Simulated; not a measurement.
# NaCrSe2, r2SCAN: a self-consistent calculation at fixed positions

Program: an electronic-structure code (development build), plane waves with its own PAW datasets. The cell is a slab in vacuum. It was generated, and needn't be a real material.

## Input

Lengths are in Å, energies in eV and positions fractional. Keys for the starting density, mixing and convergence are left out.

```yaml
crystal:
  lattice:
    - [3.790977, 0.0, 0.0]
    - [1.827328, 3.270273, 0.0]
    - [0.0, 0.0, 22.04990583]
  atoms:
    - { symbol: Na, position: [0.205628, 0.223596, 0.61451083] }
    - { symbol: Cr, position: [0.869874, 0.934437, 0.45673459] }
    - { symbol: Se, position: [0.256846, 0.215447, 0.38548918] }
    - { symbol: Se, position: [0.558062, 0.588985, 0.51809973] }
kpoints:
  mp_grid: { grid: [5, 6, 1], shift: [0.0, 0.0, 0.0] }
magnetization:
  spin_polarized: false
scf:
  occupations: { method: gaussian, width: 0.0739 }
  lower_state_search: "off"
hamiltonian:
  pseudopotentials: { kind: paw }
  xc: r2scan
efield:
  axis: 3
  dipole_correction: true
basis:
  ecutwfc: 500
```

## Result

- Free energy: -15827.7882 eV per cell, -3956.9471 eV per atom (its zero depends on the PAW datasets)
- Energy extrapolated to zero smearing: -15827.7770 eV per cell
- Valence electrons: 55
- k-points at the start of the run: 16
- Spin: not polarised

Electrons near each atom are the smooth valence density's integral over a sphere (radii in Å: Na 1.40, Cr 1.40, Se 1.40). The spheres may overlap, only waves up to 11 Å⁻¹ are summed, and the values aren't ionic charges.

| Atom | Electrons |
|---|---|
| Na 1 | 8.19 |
| Cr 2 | 13.05 |
| Se 3 | 14.86 |
| Se 4 | 15.12 |

Long-wave Fourier components of the smooth valence density, as the integral over the cell of the density times exp(-iG·r), in electrons:

| h k l | d, Å | Re | Im |
|---|---|---|---|
| 0 0 1 | 22.050 | -47.8 | -6.55 |
| 0 0 2 | 11.025 | 29.8 | 10.3 |
| 0 0 3 | 7.350 | -10.1 | -9.82 |
| 0 0 4 | 5.513 | -2.84 | 6.04 |
| 0 0 5 | 4.410 | 5.09 | -1.33 |
| 0 0 6 | 3.675 | 1.27 | -2.03 |
| 1 0 0 | 3.309 | -2.71 | -6.75 |
| 1 0 1 | 3.273 | 1.45 | 1.09 |
| 1 0 -1 | 3.273 | 4.94 | 4.04 |
| 0 1 0 | 3.270 | 2.83 | -7.92 |
| 1 1 0 | 3.250 | -7.22 | -4.86 |
| 0 1 1 | 3.235 | -4.22 | -0.74 |
| 0 1 -1 | 3.235 | 0.88 | 8.06 |
| 1 1 1 | 3.215 | 7.23 | 7.13 |

This state isn't known to be the ground state. Spin polarisation was switched off, and a magnetic state may lie much lower.
